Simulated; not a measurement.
# Sr2Au10, a composed functional: a self-consistent calculation at fixed positions

Program: an electronic-structure code (development build), plane waves with its own PAW datasets. The cell is strained, with displaced atoms. It was generated, and needn't be a real material.

## Input

Lengths are in Å, energies in eV and positions fractional. Keys for the starting density, mixing and convergence are left out.

```yaml
crystal:
  lattice:
    - [3.006004, 5.14158, 0.07551]
    - [-2.62692, 4.922715, -0.137865]
    - [0.350075, -0.059065, 8.866846]
  atoms:
    - { symbol: Sr, position: [0.005959, 0.982663, 0.012984] }
    - { symbol: Sr, position: [0.996438, 0.984553, 0.492517] }
    - { symbol: Au, position: [0.316919, 0.370511, 0.993533] }
    - { symbol: Au, position: [0.336157, 0.326563, 0.492982] }
    - { symbol: Au, position: [0.701813, 0.643924, 0.021679] }
    - { symbol: Au, position: [0.663874, 0.6664, 0.501576] }
    - { symbol: Au, position: [0.508338, 0.466978, 0.2525] }
    - { symbol: Au, position: [0.515854, 0.496312, 0.746992] }
    - { symbol: Au, position: [0.482452, 0.009391, 0.25975] }
    - { symbol: Au, position: [0.510755, 0.96137, 0.747499] }
    - { symbol: Au, position: [0.989724, 0.522667, 0.275213] }
    - { symbol: Au, position: [0.993373, 0.477674, 0.738048] }
kpoints:
  mp_grid: { grid: [4, 4, 2], shift: [0.5, 0.5, 0.5] }
magnetization:
  spin_polarized: false
scf:
  occupations: { method: fermi_dirac }
  lower_state_search: "off"
hamiltonian:
  pseudopotentials: { kind: paw }
  xc: { exchange: pbe, correlation: lda }
basis:
  ecutwfc: 420
```

## Result

- Free energy: -139599.4773 eV per cell, -11633.2898 eV per atom (its zero depends on the PAW datasets)
- Energy extrapolated to zero smearing: -139599.3911 eV per cell
- Valence electrons: 210
- k-points at the start of the run: 16
- Spin: not polarised

Electrons near each atom are the smooth valence density's integral over a sphere (radii in Å: Sr 1.40, Au 1.40). The spheres may overlap, only waves up to 11 Å⁻¹ are summed, and the values aren't ionic charges.

| Atom | Electrons |
|---|---|
| Sr 1 | 8.03 |
| Sr 2 | 8.03 |
| Au 3 | 17.92 |
| Au 4 | 18.10 |
| Au 5 | 17.95 |
| Au 6 | 18.13 |
| Au 7 | 18.00 |
| Au 8 | 17.97 |
| Au 9 | 18.10 |
| Au 10 | 18.03 |
| Au 11 | 18.03 |
| Au 12 | 17.94 |

Long-wave Fourier components of the smooth valence density, as the integral over the cell of the density times exp(-iG·r), in electrons:

| h k l | d, Å | Re | Im |
|---|---|---|---|
| 0 0 1 | 8.846 | -6.33 | -3.23 |
| 1 0 0 | 5.065 | -44.9 | 3.97 |
| 1 1 0 | 5.021 | -48.1 | -1.36 |
| 0 1 0 | 4.742 | -52.5 | 1.29 |
| 1 0 1 | 4.518 | 1.85 | -0.15 |
| 0 0 2 | 4.423 | -16.6 | 1.45 |
| 1 1 -1 | 4.399 | -2.70 | 1.00 |
| 1 1 1 | 4.334 | 12.6 | 2.44 |
| 0 1 -1 | 4.315 | -0.67 | 1.67 |
| 1 0 -1 | 4.283 | 4.21 | 0.03 |
| 0 1 1 | 4.056 | -3.70 | 0.43 |
| 1 0 2 | 3.438 | 20.3 | -1.88 |
| 0 1 -2 | 3.361 | 2.12 | 2.06 |
| 1 1 -2 | 3.348 | 15.8 | 8.16 |

This state isn't known to be the ground state.
